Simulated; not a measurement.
# CdCl2, revPBE: a self-consistent calculation at fixed positions

Program: an electronic-structure code (development build), plane waves with its own PAW datasets. The cell is a known structure type with other elements put in, at an estimated volume. It was generated, and needn't be a real material.

## Input

Lengths are in Å, energies in eV and positions fractional. Keys for the starting density, mixing and convergence are left out.

```yaml
crystal:
  lattice:
    - [1.919652, 3.324935, 0.0]
    - [-1.919652, 3.324935, 0.0]
    - [0.0, -2.21662, 6.048926]
  atoms:
    - { symbol: Cd, position: [0.0, 0.0, 0.0] }
    - { symbol: Cl, position: [0.25, 0.25, 0.75] }
    - { symbol: Cl, position: [0.75, 0.75, 0.25] }
kpoints:
  mp_grid: { grid: [6, 6, 3], shift: [0.5, 0.5, 0.0] }
magnetization:
  spin_polarized: false
scf:
  occupations: { method: gaussian, width: 0.1109 }
  lower_state_search: "off"
hamiltonian:
  pseudopotentials: { kind: paw }
  xc: revpbe
basis:
  ecutwfc: 420
```

## Result

- Free energy: -10427.9737 eV per cell, -3475.9912 eV per atom (its zero depends on the PAW datasets)
- Energy extrapolated to zero smearing: -10427.9737 eV per cell
- Valence electrons: 34
- k-points at the start of the run: 33
- Spin: not polarised

Electrons near each atom are the smooth valence density's integral over a sphere (radii in Å: Cd 1.40, Cl 1.28). The spheres may overlap, only waves up to 11 Å⁻¹ are summed, and the values aren't ionic charges.

| Atom | Electrons |
|---|---|
| Cd 1 | 18.53 |
| Cl 2 | 6.20 |
| Cl 3 | 6.20 |

Long-wave Fourier components of the smooth valence density, as its integral over the cell times exp(-iG·r), in electrons:

| h k l | d, Å | Re | Im |
|---|---|---|---|
| 0 0 1 | 6.049 | 17.7 | 0.00 |
| 0 1 0 | 3.271 | 14.1 | 0.00 |
| 1 0 0 | 3.271 | 14.1 | 0.00 |
| 1 1 -1 | 3.271 | 14.1 | 0.00 |
| 0 1 -1 | 3.122 | 6.34 | 0.00 |
| 1 0 -1 | 3.122 | 6.34 | 0.00 |
| 1 1 0 | 3.122 | 6.34 | 0.00 |
| 0 0 2 | 3.025 | 6.45 | 0.00 |
| 0 1 1 | 2.682 | 18.3 | 0.00 |
| 1 0 1 | 2.682 | 18.3 | 0.00 |
| 1 1 -2 | 2.682 | 18.3 | 0.00 |
| 0 1 -2 | 2.452 | 11.4 | 0.00 |
| 1 0 -2 | 2.452 | 11.4 | 0.00 |
| 1 1 1 | 2.452 | 11.4 | 0.00 |

This state isn't known to be the ground state.
